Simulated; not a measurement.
# Ti2O4, PBE0: a self-consistent calculation at fixed positions

Program: an electronic-structure code (development build), plane waves with its own PAW datasets. The cell is strained, with displaced atoms. It was generated, and needn't be a real material.

## Input

Lengths are in Å, energies in eV and positions fractional. Keys for the starting density, mixing and convergence are left out.

```yaml
crystal:
  lattice:
    - [4.599858, 0.00545, -0.008053]
    - [0.00545, 4.589843, 0.00626]
    - [-0.005186, 0.004031, 2.958335]
  atoms:
    - { symbol: Ti, position: [0.991088, 0.050503, 0.972002], spin: -1.0 }
    - { symbol: Ti, position: [0.510271, 0.501777, 0.539758], spin: 1.0 }
    - { symbol: O, position: [0.292361, 0.304933, 0.966639] }
    - { symbol: O, position: [0.208127, 0.797503, 0.531004] }
    - { symbol: O, position: [0.698931, 0.675801, 0.980105] }
    - { symbol: O, position: [0.80879, 0.241188, 0.517944] }
kpoints:
  mp_grid: { grid: [4, 4, 6], shift: [0, 0, 0] }
magnetization:
  spin_polarized: true
scf:
  occupations: { method: fermi_dirac }
hamiltonian:
  pseudopotentials: { kind: paw }
  xc: pbe0
total_charge: 1
basis:
  ecutwfc: 420
```

## Result

- Free energy: -7284.1677 eV per cell, -1214.0280 eV per atom (its zero depends on the PAW datasets)
- Energy extrapolated to zero smearing: -7284.1677 eV per cell
- Valence electrons: 47
- k-points at the start of the run: 52
- Spin: collinear
- Total spin moment of the cell: about -1.0 μB

Electrons near each atom are the smooth valence density's integral over a sphere (radii in Å: Ti 1.40, O 0.95). The spheres may overlap, only waves up to 11 Å⁻¹ are summed, and the values aren't ionic charges. The spin moments are the program's own, from other spheres that don't overlap.

| Atom | Electrons | Spin moment, μB |
|---|---|---|
| Ti 1 | 11.70 | 0.03 |
| Ti 2 | 12.36 | 0.02 |
| O 3 | 5.79 | -0.10 |
| O 4 | 5.50 | -0.73 |
| O 5 | 5.76 | -0.11 |
| O 6 | 5.86 | -0.01 |

Long-wave Fourier components of the smooth valence density, as its integral over the cell times exp(-iG·r), in electrons:

| h k l | d, Å | Re | Im |
|---|---|---|---|
| 1 0 0 | 4.600 | 0.16 | 0.95 |
| 0 1 0 | 4.590 | -2.90 | -3.32 |
| 1 1 0 | 3.253 | 16.5 | -4.81 |
| 1 -1 0 | 3.245 | 15.6 | 1.55 |
| 0 0 1 | 2.958 | 0.27 | 5.87 |
| 1 0 -1 | 2.492 | 6.67 | 0.28 |
| 0 1 1 | 2.490 | 7.49 | -2.41 |
| 1 0 1 | 2.484 | 7.54 | -0.65 |
| 0 1 -1 | 2.483 | 6.68 | -0.89 |
| 2 0 0 | 2.300 | -0.65 | 0.19 |
| 0 2 0 | 2.295 | -1.37 | -2.47 |
| 1 -1 -1 | 2.191 | 12.3 | -0.23 |
| 1 1 -1 | 2.189 | -12.2 | -2.64 |
| 1 1 1 | 2.188 | -11.4 | 2.03 |

This state isn't known to be the ground state. A hybrid can settle in a wrong state on a partly filled d or f shell, so these values are doubtful.
